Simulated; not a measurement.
# Tl2Se4Al2, r2SCAN: a self-consistent calculation at fixed positions

Program: an electronic-structure code (development build), plane waves with its own PAW datasets. The cell matches entry 7221238 of the Crystallography Open Database, at 0.984 times its volume per atom.

## Input

Lengths are in Å, energies in eV and positions fractional. Keys for the starting density, mixing and convergence are left out.

```yaml
crystal:
  lattice:
    - [0.0, 0.0, 6.290464]
    - [4.043301, -4.043301, 3.145232]
    - [4.043301, 4.043301, -3.145232]
  atoms:
    - { symbol: Tl, position: [0.25, 0.0, 0.0] }
    - { symbol: Tl, position: [0.75, 0.0, 0.0] }
    - { symbol: Se, position: [0.6667, 0.5, 0.8334] }
    - { symbol: Se, position: [0.1667, 0.1666, 0.5] }
    - { symbol: Se, position: [0.3333, 0.5, 0.1666] }
    - { symbol: Se, position: [0.8333, 0.8334, 0.5] }
    - { symbol: Al, position: [0.75, 0.5, 0.5] }
    - { symbol: Al, position: [0.25, 0.5, 0.5] }
kpoints:
  mp_grid: { grid: [4, 3, 3], shift: [0.5, 0.5, 0.5] }
magnetization:
  spin_polarized: false
scf:
  occupations: { method: fermi_dirac, width: 0.0675 }
  lower_state_search: "off"
hamiltonian:
  pseudopotentials: { kind: paw }
  xc: r2scan
basis:
  ecutwfc: 500
```

## Result

- Free energy: -45917.4134 eV per cell, -5739.6767 eV per atom (its zero depends on the PAW datasets)
- Energy extrapolated to zero smearing: -45917.4134 eV per cell
- Valence electrons: 96
- k-points at the start of the run: 12
- Spin: not polarised

Electrons near each atom are the smooth valence density's integral over a sphere (radii in Å: Tl 1.40, Se 1.40, Al 1.40). The spheres may overlap, only waves up to 11 Å⁻¹ are summed, and the values aren't ionic charges.

| Atom | Electrons |
|---|---|
| Tl 1 | 11.16 |
| Tl 2 | 11.16 |
| Se 3 | 15.11 |
| Se 4 | 15.11 |
| Se 5 | 15.11 |
| Se 6 | 15.11 |
| Al 7 | 2.11 |
| Al 8 | 2.11 |

Long-wave Fourier components of the smooth valence density, as its integral over the cell times exp(-iG·r), in electrons:

| h k l | d, Å | Re | Im |
|---|---|---|---|
| 0 0 1 | 5.718 | 3.35 | 0.00 |
| 0 1 0 | 5.718 | 3.35 | 0.00 |
| 0 1 1 | 4.043 | -5.58 | 0.00 |
| 0 1 -1 | 4.043 | -5.58 | 0.00 |
| 2 1 -1 | 3.145 | 29.7 | 0.00 |
| 1 0 1 | 3.135 | -33.8 | 0.00 |
| 1 0 -2 | 3.135 | 33.8 | 0.00 |
| 1 1 1 | 3.135 | 33.8 | 0.00 |
| 1 1 -2 | 3.135 | -33.8 | 0.00 |
| 1 2 0 | 3.135 | -33.8 | 0.00 |
| 1 2 -1 | 3.135 | 33.8 | 0.00 |
| 1 -1 0 | 3.135 | 33.8 | 0.00 |
| 1 -1 -1 | 3.135 | -33.8 | 0.00 |
| 0 0 2 | 2.859 | 24.2 | 0.00 |

This state isn't known to be the ground state.
